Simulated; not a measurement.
# Ir2B6, LDA: a self-consistent calculation at fixed positions

Program: an electronic-structure code (development build), plane waves with its own PAW datasets. The cell is a known structure type with other elements put in, at an estimated volume. It was generated, and needn't be a real material.

## Input

Lengths are in Å, energies in eV and positions fractional. Keys for the starting density, mixing and convergence are left out.

```yaml
crystal:
  lattice:
    - [2.53705856, 0.0, 0.0]
    - [1.26852978, -3.62065636, 0.0]
    - [0.0, 0.0, -6.68162163]
  atoms:
    - { symbol: Ir, position: [0.2357, 0.5286, 0.636], spin: 1.0 }
    - { symbol: Ir, position: [0.7643, 0.4714, 0.136], spin: 1.0 }
    - { symbol: B, position: [0.636, 0.728, 0.419] }
    - { symbol: B, position: [0.364, 0.272, 0.919] }
    - { symbol: B, position: [0.9507, 0.0986, 0.642] }
    - { symbol: B, position: [0.0493, 0.9014, 0.142] }
    - { symbol: B, position: [0.6329, 0.7342, 0.841] }
    - { symbol: B, position: [0.3671, 0.2658, 0.341] }
kpoints:
  mp_grid: { grid: [7, 5, 3], shift: [0.5, 0.0, 0.5] }
magnetization:
  spin_polarized: true
scf:
  occupations: { method: methfessel_paxton, width: 0.0613 }
hamiltonian:
  pseudopotentials: { kind: paw }
  xc: lda
basis:
  ecutwfc: 420
```

## Result

- Free energy: -24218.4578 eV per cell, -3027.3072 eV per atom (its zero depends on the PAW datasets)
- Energy extrapolated to zero smearing: -24218.4578 eV per cell
- Valence electrons: 52
- k-points at the start of the run: 36
- Spin: collinear, with every site's spin moment under 0.01 μB

Electrons near each atom are the smooth valence density's integral over a sphere (radii in Å: Ir 1.40, B 1.15). The spheres may overlap, only waves up to 11 Å⁻¹ are summed, and the values aren't ionic charges.

| Atom | Electrons |
|---|---|
| Ir 1 | 17.73 |
| Ir 2 | 17.73 |
| B 3 | 3.38 |
| B 4 | 3.38 |
| B 5 | 3.35 |
| B 6 | 3.35 |
| B 7 | 3.43 |
| B 8 | 3.43 |

Long-wave Fourier components of the smooth valence density, as its integral over the cell times exp(-iG·r), in electrons:

| h k l | d, Å | Re | Im |
|---|---|---|---|
| 0 1 0 | 3.621 | -20.8 | 0.00 |
| 0 0 2 | 3.341 | -3.33 | -19.1 |
| 0 1 1 | 3.183 | -2.58 | -2.38 |
| 0 1 -1 | 3.183 | 2.58 | -2.38 |
| 0 1 2 | 2.455 | 1.80 | 13.6 |
| 0 1 -2 | 2.455 | 1.80 | -13.6 |
| 1 0 0 | 2.394 | 0.56 | 0.00 |
| 1 1 0 | 2.394 | 0.56 | 0.00 |
| 1 0 1 | 2.254 | 9.81 | 8.49 |
| 1 0 -1 | 2.254 | -9.81 | 8.49 |
| 1 1 1 | 2.254 | -9.80 | -8.48 |
| 1 1 -1 | 2.254 | 9.80 | -8.48 |
| 1 0 2 | 1.946 | -0.37 | -2.92 |
| 1 0 -2 | 1.946 | -0.37 | 2.92 |

This state isn't known to be the ground state.
